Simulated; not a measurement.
# Ag4In2Si4, PBEsol: a self-consistent calculation at fixed positions

Program: an electronic-structure code (development build), plane waves with its own PAW datasets. The cell is a known structure type with other elements put in, then strained and with its atoms displaced. It was generated, and needn't be a real material.

## Input

Lengths are in Å, energies in eV and positions fractional. Keys for the starting density, mixing and convergence are left out.

```yaml
crystal:
  lattice:
    - [6.719134, -0.047414, 0.101099]
    - [-0.047414, 7.026299, -0.034606]
    - [0.057773, -0.019776, 3.921981]
  atoms:
    - { symbol: Ag, position: [0.155075, 0.647697, 0.552541] }
    - { symbol: Ag, position: [0.288933, 0.201785, 0.51857] }
    - { symbol: Ag, position: [0.826692, 0.323117, 0.472401] }
    - { symbol: Ag, position: [0.695278, 0.79892, 0.53971] }
    - { symbol: In, position: [0.965598, 0.018634, 0.003442] }
    - { symbol: In, position: [0.529692, 0.506795, 0.981878] }
    - { symbol: Si, position: [0.36911, 0.868774, 0.069344] }
    - { symbol: Si, position: [0.129215, 0.328319, 0.036715] }
    - { symbol: Si, position: [0.647016, 0.100262, 0.032321] }
    - { symbol: Si, position: [0.860101, 0.615007, 0.040686] }
kpoints:
  mp_grid: { grid: [3, 3, 5], shift: [0.0, 0.5, 0.5] }
magnetization:
  spin_polarized: false
scf:
  occupations: { method: fermi_dirac }
  lower_state_search: "off"
hamiltonian:
  pseudopotentials: { kind: paw }
  xc: pbesol
basis:
  ecutwfc: 420
```

## Result

- Free energy: -43620.2117 eV per cell, -4362.0212 eV per atom (its zero depends on the PAW datasets)
- Energy extrapolated to zero smearing: -43620.1468 eV per cell
- Valence electrons: 118
- k-points at the start of the run: 23
- Spin: not polarised

Electrons near each atom are the smooth valence density's integral over a sphere (radii in Å: Ag 1.40, In 1.40, Si 1.40). The spheres may overlap, only waves up to 11 Å⁻¹ are summed, and the values aren't ionic charges.

| Atom | Electrons |
|---|---|
| Ag 1 | 18.00 |
| Ag 2 | 18.17 |
| Ag 3 | 18.15 |
| Ag 4 | 18.14 |
| In 5 | 11.80 |
| In 6 | 11.60 |
| Si 7 | 3.09 |
| Si 8 | 3.51 |
| Si 9 | 3.46 |
| Si 10 | 3.43 |

Long-wave Fourier components of the smooth valence density, as its integral over the cell times exp(-iG·r), in electrons:

| h k l | d, Å | Re | Im |
|---|---|---|---|
| 0 1 0 | 7.026 | -6.94 | -2.78 |
| 1 0 0 | 6.716 | 7.79 | 5.41 |
| 1 -1 0 | 4.888 | 10.3 | 4.98 |
| 1 1 0 | 4.822 | -1.84 | -1.63 |
| 0 0 1 | 3.921 | -31.9 | 6.36 |
| 0 2 0 | 3.513 | -18.8 | -5.12 |
| 0 1 -1 | 3.438 | 13.3 | 2.68 |
| 1 0 1 | 3.430 | -1.81 | 1.99 |
| 0 1 1 | 3.410 | -1.22 | -0.26 |
| 2 0 0 | 3.358 | -21.0 | -3.30 |
| 1 0 -1 | 3.343 | -9.41 | 4.13 |
| 1 -2 0 | 3.130 | 29.4 | 4.78 |
| 1 -1 1 | 3.102 | 16.2 | 3.15 |
| 1 2 0 | 3.095 | -29.9 | -3.78 |

This state isn't known to be the ground state.
